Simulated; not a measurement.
# CsYCo2O5, PBE: a self-consistent calculation at fixed positions

Program: an electronic-structure code (development build), plane waves with its own PAW datasets. The cell is a known structure type with other elements put in, then strained and with its atoms displaced. It was generated, and needn't be a real material.

## Input

Lengths are in Å, energies in eV and positions fractional. Keys for the starting density, mixing and convergence are left out.

```yaml
crystal:
  lattice:
    - [3.978737, -0.006716, 0.027945]
    - [-0.006716, 4.043538, 0.004652]
    - [0.053865, 0.008967, 7.62776]
  atoms:
    - { symbol: Cs, position: [0.016028, 0.989211, 0.009537] }
    - { symbol: "Y", position: [0.004363, 0.999368, 0.491586] }
    - { symbol: Co, position: [0.48926, 0.501664, 0.256931] }
    - { symbol: Co, position: [0.508059, 0.493656, 0.752355] }
    - { symbol: O, position: [0.499217, 0.494686, 0.003474] }
    - { symbol: O, position: [0.007372, 0.491734, 0.320446] }
    - { symbol: O, position: [0.515426, 0.998246, 0.313549] }
    - { symbol: O, position: [0.972956, 0.500285, 0.68717] }
    - { symbol: O, position: [0.509402, 0.99484, 0.690877] }
kpoints:
  mp_grid: { grid: [5, 5, 3], shift: [0.5, 0.0, 0.0] }
magnetization:
  spin_polarized: false
scf:
  occupations: { method: fermi_dirac }
  lower_state_search: "off"
hamiltonian:
  pseudopotentials: { kind: paw }
  xc: pbe
basis:
  ecutwfc: 420
```

## Result

- Free energy: -22610.0554 eV per cell, -2512.2284 eV per atom (its zero depends on the PAW datasets)
- Energy extrapolated to zero smearing: -22609.8979 eV per cell
- Valence electrons: 84
- k-points at the start of the run: 38
- Spin: not polarised

Electrons near each atom are the smooth valence density's integral over a sphere (radii in Å: Cs 1.40, Y 1.40, Co 1.39, O 0.95). The spheres may overlap, only waves up to 11 Å⁻¹ are summed, and the values aren't ionic charges.

| Atom | Electrons |
|---|---|
| Cs 1 | 6.76 |
| Y 2 | 8.77 |
| Co 3 | 16.73 |
| Co 4 | 16.75 |
| O 5 | 5.56 |
| O 6 | 5.62 |
| O 7 | 5.61 |
| O 8 | 5.59 |
| O 9 | 5.57 |

Long-wave Fourier components of the smooth valence density, as its integral over the cell times exp(-iG·r), in electrons:

| h k l | d, Å | Re | Im |
|---|---|---|---|
| 0 0 1 | 7.627 | -5.68 | -0.88 |
| 0 1 0 | 4.043 | -21.4 | -0.27 |
| 1 0 0 | 3.978 | -21.4 | 0.53 |
| 0 0 2 | 3.814 | -25.5 | 2.07 |
| 0 1 1 | 3.576 | -6.07 | -0.40 |
| 0 1 -1 | 3.569 | -6.76 | 0.59 |
| 1 0 1 | 3.548 | -9.43 | -1.22 |
| 1 0 -1 | 3.507 | -4.56 | -0.23 |
| 1 -1 0 | 2.841 | 18.7 | -0.32 |
| 1 1 0 | 2.831 | 18.7 | 0.26 |
| 0 1 2 | 2.778 | 26.7 | -0.71 |
| 1 0 2 | 2.773 | 27.8 | -1.89 |
| 0 1 -2 | 2.771 | 26.2 | 1.50 |
| 1 0 -2 | 2.734 | 26.4 | -0.18 |

This state isn't known to be the ground state.
